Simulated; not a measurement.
# Rb2GeTi6, PBE with spin-orbit coupling: a self-consistent calculation at fixed positions

Program: an electronic-structure code (development build), plane waves with its own PAW datasets. The cell is a known structure type with other elements put in, at an estimated volume. It was generated, and needn't be a real material.

## Input

Lengths are in Å, energies in eV and positions fractional. Keys for the starting density, mixing and convergence are left out.

```yaml
crystal:
  lattice:
    - [0.0, 4.633647, 4.633647]
    - [4.633647, 0.0, 4.633647]
    - [4.633647, 4.633647, 0.0]
  atoms:
    - { symbol: Rb, position: [0.25, 0.25, 0.25] }
    - { symbol: Rb, position: [0.75, 0.75, 0.75] }
    - { symbol: Ge, position: [0.0, 0.0, 0.0] }
    - { symbol: Ti, position: [0.77, 0.23, 0.23] }
    - { symbol: Ti, position: [0.23, 0.77, 0.23] }
    - { symbol: Ti, position: [0.23, 0.77, 0.77] }
    - { symbol: Ti, position: [0.77, 0.23, 0.77] }
    - { symbol: Ti, position: [0.23, 0.23, 0.77] }
    - { symbol: Ti, position: [0.77, 0.77, 0.23] }
kpoints:
  mp_grid: { grid: [4, 4, 4], shift: [0.0, 0.0, 0.0] }
magnetization:
  noncollinear: true
  spin_orbit: true
scf:
  occupations: { method: gaussian, width: 0.0591 }
hamiltonian:
  pseudopotentials: { kind: paw_fr }
  xc: pbe
basis:
  ecutwfc: 420
```

## Result

- Free energy: -25813.4770 eV per cell, -2868.1641 eV per atom (its zero depends on the PAW datasets)
- Energy extrapolated to zero smearing: -25813.4545 eV per cell
- Valence electrons: 104
- k-points at the start of the run: 8
- Spin: spinor wavefunctions, with every site's spin moment under 0.01 μB

Electrons near each atom are the smooth valence density's integral over a sphere (radii in Å: Rb 1.40, Ge 1.40, Ti 1.40). The spheres may overlap, only waves up to 11 Å⁻¹ are summed, and the values aren't ionic charges.

| Atom | Electrons |
|---|---|
| Rb 1 | 7.59 |
| Rb 2 | 7.59 |
| Ge 3 | 15.07 |
| Ti 4 | 11.02 |
| Ti 5 | 11.02 |
| Ti 6 | 11.02 |
| Ti 7 | 11.02 |
| Ti 8 | 11.02 |
| Ti 9 | 11.02 |

Long-wave Fourier components of the smooth valence density, as its integral over the cell times exp(-iG·r), in electrons:

| h k l | d, Å | Re | Im |
|---|---|---|---|
| 0 0 1 | 5.351 | 20.0 | 0.00 |
| 0 1 0 | 5.351 | 20.0 | 0.00 |
| 1 0 0 | 5.351 | 20.0 | 0.00 |
| 1 1 1 | 5.351 | 20.0 | 0.00 |
| 0 1 1 | 4.634 | 19.0 | 0.00 |
| 1 0 1 | 4.634 | 19.0 | 0.00 |
| 1 1 0 | 4.634 | 19.0 | 0.00 |
| 0 1 -1 | 3.276 | 5.04 | 0.00 |
| 1 0 -1 | 3.276 | 5.04 | 0.00 |
| 1 1 2 | 3.276 | 5.04 | 0.00 |
| 1 -1 0 | 3.276 | 5.04 | 0.00 |
| 1 2 1 | 3.276 | 5.04 | 0.00 |
| 2 1 1 | 3.276 | 5.04 | 0.00 |
| 0 1 2 | 2.794 | 7.54 | 0.00 |

A later search on this cell and these settings reached a state 2.8 meV per atom lower, so the state above isn't the ground state.
